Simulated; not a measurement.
# Li2Tm2N4, PBE: a self-consistent calculation at fixed positions

Program: an electronic-structure code (development build), plane waves with its own PAW datasets. The cell is a known structure type with other elements put in, at an estimated volume. It was generated, and needn't be a real material.

## Input

Lengths are in Å, energies in eV and positions fractional. Keys for the starting density, mixing and convergence are left out.

```yaml
crystal:
  lattice:
    - [0.0, 4.43015907, 0.0]
    - [4.43015907, 0.0, 0.0]
    - [2.21508004, 2.21508004, -5.5714231]
  atoms:
    - { symbol: Li, position: [0.625, 0.375, 0.25] }
    - { symbol: Li, position: [0.375, 0.625, 0.75] }
    - { symbol: Tm, position: [0.875, 0.125, 0.75], spin: 2.0 }
    - { symbol: Tm, position: [0.125, 0.875, 0.25], spin: -2.0 }
    - { symbol: "N", position: [0.33425, 0.08425, 0.8315] }
    - { symbol: "N", position: [0.08425, 0.33425, 0.3315] }
    - { symbol: "N", position: [0.66575, 0.91575, 0.1685] }
    - { symbol: "N", position: [0.91575, 0.66575, 0.6685] }
kpoints:
  mp_grid: { grid: [5, 5, 3], shift: [0.5, 0.5, 0.5] }
magnetization:
  spin_polarized: true
scf:
  occupations: { method: fermi_dirac }
hamiltonian:
  pseudopotentials: { kind: paw }
  xc: pbe
basis:
  ecutwfc: 420
```

## Result

- Free energy: -27771.2791 eV per cell, -3471.4099 eV per atom (its zero depends on the PAW datasets)
- Energy extrapolated to zero smearing: -27771.0690 eV per cell
- Valence electrons: 72
- k-points at the start of the run: 24
- Spin: collinear
- Total spin moment of the cell: about 0.0 μB

Electrons near each atom are the smooth valence density's integral over a sphere (radii in Å: Li 1.40, Tm 1.40, N 1.02). The spheres may overlap, only waves up to 11 Å⁻¹ are summed, and the values aren't ionic charges. The spin moments are the program's own, from other spheres that don't overlap.

| Atom | Electrons | Spin moment, μB |
|---|---|---|
| Li 1 | 2.84 | 0.00 |
| Li 2 | 2.84 | 0.00 |
| Tm 3 | 21.10 | 1.66 |
| Tm 4 | 21.10 | -1.66 |
| N 5 | 4.67 | 0.16 |
| N 6 | 4.67 | -0.16 |
| N 7 | 4.67 | -0.16 |
| N 8 | 4.67 | 0.16 |

Long-wave Fourier components of the smooth valence density, as its integral over the cell times exp(-iG·r), in electrons:

| h k l | d, Å | Re | Im |
|---|---|---|---|
| 0 1 0 | 4.117 | 25.7 | 0.00 |
| 0 1 1 | 4.117 | 25.7 | 0.00 |
| 1 0 0 | 4.117 | 25.7 | 0.00 |
| 1 0 1 | 4.117 | -25.7 | 0.00 |
| 0 1 2 | 2.846 | -12.4 | 0.00 |
| 0 1 -1 | 2.846 | -12.4 | 0.00 |
| 1 0 2 | 2.846 | -12.4 | 0.00 |
| 1 0 -1 | 2.846 | 12.4 | 0.00 |
| 0 0 2 | 2.786 | -40.3 | 0.00 |
| 1 1 0 | 2.731 | 22.1 | 0.00 |
| 1 1 2 | 2.731 | -22.1 | 0.00 |
| 1 -1 1 | 2.731 | -22.1 | 0.00 |
| 1 -1 -1 | 2.731 | 22.1 | 0.00 |
| 0 2 1 | 2.215 | 37.9 | 0.00 |

This state isn't known to be the ground state. An open f shell has many self-consistent states, and a run often ends in a higher one.
